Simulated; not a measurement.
# HfSi, a composed functional: a self-consistent calculation at fixed positions

Program: an electronic-structure code (development build), plane waves with its own PAW datasets. The cell is a known structure type with other elements put in, at an estimated volume, with no exact symmetry. It was generated, and needn't be a real material.

## Input

Lengths are in Å, energies in eV and positions fractional. Keys for the starting density, mixing and convergence are left out.

```yaml
crystal:
  lattice:
    - [-0.00203245, 2.57820373, 2.57980915]
    - [2.57836488, -0.00122169, 2.57899838]
    - [2.57882717, 2.57785526, -0.00168397]
  atoms:
    - { symbol: Hf, position: [0.994499, 0.991578, 0.970203] }
    - { symbol: Si, position: [0.518023, 0.502456, 0.546761] }
kpoints:
  mp_grid: { grid: [6, 6, 6], shift: [0.0, 0.0, 0.0] }
magnetization:
  spin_polarized: false
scf:
  occupations: { method: fermi_dirac }
  lower_state_search: "off"
hamiltonian:
  pseudopotentials: { kind: paw }
  xc: { exchange: b88, correlation: none }
basis:
  ecutwfc: 420
```

## Result

- Free energy: -16261.8966 eV per cell, -8130.9483 eV per atom (its zero depends on the PAW datasets)
- Energy extrapolated to zero smearing: -16261.8883 eV per cell
- Valence electrons: 30
- k-points at the start of the run: 112
- Spin: not polarised

Electrons near each atom are the smooth valence density's integral over a sphere (radii in Å: Hf 1.40, Si 1.40). The spheres may overlap, only waves up to 11 Å⁻¹ are summed, and the values aren't ionic charges.

| Atom | Electrons |
|---|---|
| Hf 1 | 24.35 |
| Si 2 | 4.06 |

Long-wave Fourier components of the smooth valence density, as its integral over the cell times exp(-iG·r), in electrons:

| h k l | d, Å | Re | Im |
|---|---|---|---|
| 1 0 0 | 2.980 | 16.2 | 0.74 |
| 0 0 1 | 2.979 | 15.9 | 3.60 |
| 0 1 0 | 2.978 | 16.1 | 0.94 |
| 1 1 1 | 2.977 | 15.6 | 5.23 |
| 1 1 0 | 2.580 | 16.2 | 1.26 |
| 0 1 1 | 2.580 | 15.8 | 3.46 |
| 1 0 1 | 2.579 | 15.8 | 3.11 |
| 1 0 -1 | 1.825 | 10.6 | -1.65 |
| 1 -1 0 | 1.824 | 10.6 | -0.19 |
| 0 1 -1 | 1.824 | 10.6 | -1.45 |
| 2 1 1 | 1.824 | 10.2 | 3.30 |
| 1 2 1 | 1.823 | 10.1 | 3.48 |
| 1 1 2 | 1.823 | 9.58 | 4.82 |
| 1 1 -1 | 1.556 | 8.59 | -0.84 |

This state isn't known to be the ground state.
